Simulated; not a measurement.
# S8Ti6Sr, r2SCAN: a self-consistent calculation at fixed positions

Program: an electronic-structure code (development build), plane waves with its own PAW datasets. The cell is a known structure type with other elements put in, at an estimated volume. It was generated, and needn't be a real material.

## Input

Lengths are in Å, energies in eV and positions fractional. Keys for the starting density, mixing and convergence are left out.

```yaml
crystal:
  lattice:
    - [6.61332504, 0.0, 0.0]
    - [0.11564977, 6.61231696, 0.0]
    - [0.11564977, 0.11364478, 6.61133934]
  atoms:
    - { symbol: S, position: [0.379, 0.1308, 0.7357] }
    - { symbol: S, position: [0.7357, 0.379, 0.1308] }
    - { symbol: S, position: [0.1308, 0.7357, 0.379] }
    - { symbol: S, position: [0.621, 0.8692, 0.2643] }
    - { symbol: S, position: [0.2643, 0.621, 0.8692] }
    - { symbol: S, position: [0.8692, 0.2643, 0.621] }
    - { symbol: S, position: [0.241, 0.241, 0.241] }
    - { symbol: S, position: [0.759, 0.759, 0.759] }
    - { symbol: Ti, position: [0.229, 0.4192, 0.5631] }
    - { symbol: Ti, position: [0.5631, 0.229, 0.4192] }
    - { symbol: Ti, position: [0.4192, 0.5631, 0.229] }
    - { symbol: Ti, position: [0.771, 0.5808, 0.4369] }
    - { symbol: Ti, position: [0.4369, 0.771, 0.5808] }
    - { symbol: Ti, position: [0.5808, 0.4369, 0.771] }
    - { symbol: Sr, position: [0.0, 0.0, 0.0] }
kpoints:
  mp_grid: { grid: [3, 3, 3], shift: [0.0, 0.0, 0.0] }
magnetization:
  spin_polarized: false
scf:
  occupations: { method: fermi_dirac, width: 0.043 }
  lower_state_search: "off"
hamiltonian:
  pseudopotentials: { kind: paw }
  xc: r2scan
basis:
  ecutwfc: 500
```

## Result

- Free energy: -25849.6673 eV per cell, -1723.3112 eV per atom (its zero depends on the PAW datasets)
- Energy extrapolated to zero smearing: -25849.6296 eV per cell
- Valence electrons: 130
- k-points at the start of the run: 6
- Spin: not polarised

Electrons near each atom are the smooth valence density's integral over a sphere (radii in Å: S 1.32, Ti 1.40, Sr 1.40). The spheres may overlap, only waves up to 11 Å⁻¹ are summed, and the values aren't ionic charges.

| Atom | Electrons |
|---|---|
| S 1 | 5.49 |
| S 2 | 5.49 |
| S 3 | 5.49 |
| S 4 | 5.49 |
| S 5 | 5.49 |
| S 6 | 5.49 |
| S 7 | 5.49 |
| S 8 | 5.49 |
| Ti 9 | 11.17 |
| Ti 10 | 11.17 |
| Ti 11 | 11.17 |
| Ti 12 | 11.17 |
| Ti 13 | 11.17 |
| Ti 14 | 11.17 |
| Sr 15 | 8.00 |

Long-wave Fourier components of the smooth valence density, as its integral over the cell times exp(-iG·r), in electrons:

| h k l | d, Å | Re | Im |
|---|---|---|---|
| 0 1 0 | 6.611 | -28.0 | 0.00 |
| 0 0 1 | 6.611 | -28.0 | 0.00 |
| 1 0 0 | 6.611 | -28.0 | 0.00 |
| 0 1 1 | 4.716 | 14.4 | 0.00 |
| 1 1 0 | 4.716 | 14.4 | 0.00 |
| 1 0 1 | 4.716 | 14.4 | 0.00 |
| 0 1 -1 | 4.635 | 12.7 | 0.00 |
| 1 -1 0 | 4.635 | 12.7 | 0.00 |
| 1 0 -1 | 4.635 | 12.7 | 0.00 |
| 1 1 1 | 3.884 | 17.4 | 0.00 |
| 1 1 -1 | 3.795 | 10.1 | 0.00 |
| 1 -1 -1 | 3.795 | 10.1 | 0.00 |
| 1 -1 1 | 3.795 | 10.1 | 0.00 |
| 0 2 0 | 3.306 | -2.90 | 0.00 |

This state isn't known to be the ground state.
